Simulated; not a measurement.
# HfCo2Sn, a composed functional: a self-consistent calculation at fixed positions

Program: an electronic-structure code (development build), plane waves with its own PAW datasets. The cell matches entry 1540771 of the Crystallography Open Database, at 0.993 times its volume per atom.

## Input

Lengths are in Å, energies in eV and positions fractional. Keys for the starting density, mixing and convergence are left out.

```yaml
crystal:
  lattice:
    - [0.0, 3.101463, 3.101463]
    - [3.101463, 0.0, 3.101463]
    - [3.101463, 3.101463, 0.0]
  atoms:
    - { symbol: Hf, position: [0.0, 0.0, 0.0], spin: 0.0 }
    - { symbol: Co, position: [0.25, 0.25, 0.25], spin: 3.0 }
    - { symbol: Co, position: [0.75, 0.75, 0.75], spin: 3.0 }
    - { symbol: Sn, position: [0.5, 0.5, 0.5], spin: 0.0 }
kpoints:
  mp_grid: { grid: [5, 5, 5], shift: [0, 0, 0] }
magnetization:
  spin_polarized: true
scf:
  occupations: { method: fermi_dirac }
hamiltonian:
  pseudopotentials: { kind: paw }
  xc: { exchange: pbesol, correlation: pbesol, exx: { coeff: 0.304 } }
basis:
  ecutwfc: 420
```

## Result

- Free energy: -31823.5736 eV per cell, -7955.8934 eV per atom (its zero depends on the PAW datasets)
- Energy extrapolated to zero smearing: -31823.5707 eV per cell
- Valence electrons: 74
- k-points at the start of the run: 10
- Spin: collinear
- Total spin moment of the cell: about 2.0 μB

Electrons near each atom are the smooth valence density's integral over a sphere (radii in Å: Hf 1.40, Co 1.39, Sn 1.40). The spheres may overlap, only waves up to 11 Å⁻¹ are summed, and the values aren't ionic charges. The spin moments are the program's own, from other spheres that don't overlap.

| Atom | Electrons | Spin moment, μB |
|---|---|---|
| Hf 1 | 24.02 | -0.30 |
| Co 2 | 16.94 | 1.46 |
| Co 3 | 16.94 | 1.46 |
| Sn 4 | 12.48 | -0.01 |

Long-wave Fourier components of the smooth valence density, as its integral over the cell times exp(-iG·r), in electrons:

| h k l | d, Å | Re | Im |
|---|---|---|---|
| 0 1 0 | 3.581 | 9.89 | 0.00 |
| 1 0 0 | 3.581 | 9.89 | 0.00 |
| 0 0 1 | 3.581 | 9.89 | 0.00 |
| 1 1 1 | 3.581 | 9.89 | 0.00 |
| 0 1 1 | 3.102 | 0.38 | 0.00 |
| 1 0 1 | 3.102 | 0.38 | 0.00 |
| 1 1 0 | 3.102 | 0.38 | 0.00 |
| 0 1 -1 | 2.193 | 39.9 | 0.00 |
| 1 0 -1 | 2.193 | 39.9 | 0.00 |
| 1 1 2 | 2.193 | 39.9 | 0.00 |
| 1 2 1 | 2.193 | 39.9 | 0.00 |
| 1 -1 0 | 2.193 | 39.9 | 0.00 |
| 2 1 1 | 2.193 | 39.9 | 0.00 |
| 0 2 1 | 1.870 | 6.40 | 0.00 |

This state isn't known to be the ground state.
